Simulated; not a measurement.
# Gd3Al7Ag2, r2SCAN: a self-consistent calculation at fixed positions

Program: an electronic-structure code (development build), plane waves with its own PAW datasets. The cell is a slab in vacuum. It was generated, and needn't be a real material.

## Input

Lengths are in Å, energies in eV and positions fractional. Keys for the starting density, mixing and convergence are left out.

```yaml
crystal:
  lattice:
    - [5.714439, 0.0, 0.0]
    - [-2.853531, 9.207096, 0.0]
    - [0.0, 0.0, 20.95204037]
  atoms:
    - { symbol: Gd, position: [0.351527, 0.930622, 0.55941362] }
    - { symbol: Gd, position: [0.559762, 0.341588, 0.59431159] }
    - { symbol: Gd, position: [0.137389, 0.513092, 0.53052873] }
    - { symbol: Al, position: [0.256112, 0.223284, 0.46946482] }
    - { symbol: Al, position: [0.745262, 0.214298, 0.46947629] }
    - { symbol: Al, position: [0.971748, 0.176606, 0.58059926] }
    - { symbol: Al, position: [0.009719, 0.734958, 0.42620132] }
    - { symbol: Al, position: [0.723899, 0.684996, 0.54589996] }
    - { symbol: Al, position: [0.493262, 0.735138, 0.42437387] }
    - { symbol: Al, position: [0.614027, 0.475354, 0.44796288] }
    - { symbol: Ag, position: [0.383756, 0.995441, 0.40568841] }
    - { symbol: Ag, position: [0.865102, 0.96554, 0.48562928] }
kpoints:
  mp_grid: { grid: [4, 2, 1], shift: [0.5, 0.0, 0.0] }
magnetization:
  spin_polarized: false
scf:
  occupations: { method: cold, width: 0.0378 }
hamiltonian:
  pseudopotentials: { kind: paw }
  xc: r2scan
efield:
  axis: 3
  dipole_correction: true
  amplitude: -0.155
basis:
  ecutwfc: 500
```

## Result

- Free energy: -47002.7211 eV per cell, -3916.8934 eV per atom (its zero depends on the PAW datasets)
- Energy extrapolated to zero smearing: -47002.7222 eV per cell
- Valence electrons: 113
- k-points at the start of the run: 4
- Spin: not polarised

Electrons near each atom are the smooth valence density's integral over a sphere (radii in Å: Gd 1.40, Al 1.40, Ag 1.40). The spheres may overlap, only waves up to 11 Å⁻¹ are summed, and the values aren't ionic charges.

| Atom | Electrons |
|---|---|
| Gd 1 | 15.75 |
| Gd 2 | 15.85 |
| Gd 3 | 15.82 |
| Al 4 | 1.95 |
| Al 5 | 1.95 |
| Al 6 | 1.92 |
| Al 7 | 1.83 |
| Al 8 | 1.87 |
| Al 9 | 1.84 |
| Al 10 | 1.91 |
| Ag 11 | 17.99 |
| Ag 12 | 18.11 |

Long-wave Fourier components of the smooth valence density, as its integral over the cell times exp(-iG·r), in electrons:

| h k l | d, Å | Re | Im |
|---|---|---|---|
| 0 0 1 | 20.952 | -102 | 5.11 |
| 0 0 2 | 10.476 | 73.3 | -9.29 |
| 0 1 0 | 9.207 | 23.3 | -1.46 |
| 0 1 1 | 8.429 | -13.8 | -13.2 |
| 0 1 -1 | 8.429 | -28.0 | 13.1 |
| 0 0 3 | 6.984 | -37.9 | 12.1 |
| 0 1 2 | 6.916 | 3.82 | 25.5 |
| 0 1 -2 | 6.916 | 25.2 | -17.8 |
| 0 1 3 | 5.564 | 2.83 | -30.9 |
| 0 1 -3 | 5.564 | -15.7 | 14.8 |
| 1 0 0 | 5.458 | -14.0 | -12.9 |
| 1 -1 0 | 5.457 | -16.2 | -11.8 |
| 1 0 1 | 5.282 | 7.26 | 9.43 |
| 1 0 -1 | 5.282 | 11.4 | 12.8 |

This state isn't known to be the ground state.
